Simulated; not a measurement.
# Ga2RhPdLi4, LDA: a self-consistent calculation at fixed positions

Program: an electronic-structure code (development build), plane waves with its own PAW datasets. The cell is a crystal's, with a point defect. It was generated, and needn't be a real material.

## Input

Lengths are in Å, energies in eV and positions fractional. Keys for the starting density, mixing and convergence are left out.

```yaml
crystal:
  lattice:
    - [-2.980142, 5.695847, 2.941438]
    - [3.060288, 0.012519, 2.996546]
    - [3.093961, 2.915411, -0.021155]
  atoms:
    - { symbol: Ga, position: [0.961942, 0.999083, 0.065898] }
    - { symbol: Ga, position: [0.531726, 0.561442, 0.956021] }
    - { symbol: Rh, position: [0.362343, 0.095326, 0.836667] }
    - { symbol: Pd, position: [0.885203, 0.73181, 0.650774] }
    - { symbol: Li, position: [0.248473, 0.696988, 0.599121] }
    - { symbol: Li, position: [0.727003, 0.187259, 0.555954] }
    - { symbol: Li, position: [0.1672, 0.437177, 0.157616] }
    - { symbol: Li, position: [0.605829, 0.873607, 0.267684] }
kpoints:
  mp_grid: { grid: [3, 5, 5], shift: [0.5, 0.5, 0.5] }
magnetization:
  spin_polarized: false
scf:
  occupations: { method: fermi_dirac }
  lower_state_search: "off"
hamiltonian:
  pseudopotentials: { kind: paw }
  xc: lda
basis:
  ecutwfc: 420
```

## Result

- Free energy: -21345.2708 eV per cell, -2668.1589 eV per atom (its zero depends on the PAW datasets)
- Energy extrapolated to zero smearing: -21345.2218 eV per cell
- Valence electrons: 73
- k-points at the start of the run: 38
- Spin: not polarised

Electrons near each atom are the smooth valence density's integral over a sphere (radii in Å: Ga 1.40, Rh 1.40, Pd 1.40, Li 1.40). The spheres may overlap, only waves up to 11 Å⁻¹ are summed, and the values aren't ionic charges.

| Atom | Electrons |
|---|---|
| Ga 1 | 12.71 |
| Ga 2 | 12.35 |
| Rh 3 | 16.31 |
| Pd 4 | 17.76 |
| Li 5 | 3.20 |
| Li 6 | 3.45 |
| Li 7 | 3.08 |
| Li 8 | 3.22 |

Long-wave Fourier components of the smooth valence density, as its integral over the cell times exp(-iG·r), in electrons:

| h k l | d, Å | Re | Im |
|---|---|---|---|
| 1 0 0 | 6.766 | 1.04 | 3.57 |
| 0 1 1 | 3.680 | -0.43 | -7.11 |
| 0 1 0 | 3.614 | 9.14 | 10.8 |
| 1 0 1 | 3.539 | -7.85 | -11.9 |
| 0 0 1 | 3.479 | 14.3 | 17.7 |
| 1 1 1 | 3.445 | 10.3 | -24.6 |
| 1 -1 0 | 3.426 | 20.7 | -13.1 |
| 2 0 0 | 3.383 | 12.7 | 20.7 |
| 1 -1 -1 | 3.056 | -5.08 | 1.48 |
| 1 1 0 | 2.993 | -2.55 | 4.70 |
| 2 0 1 | 2.878 | -2.04 | -3.48 |
| 1 0 -1 | 2.784 | -9.05 | -1.77 |
| 2 -1 0 | 2.697 | 3.57 | 8.03 |
| 2 1 1 | 2.688 | 3.39 | 3.51 |

This state isn't known to be the ground state.
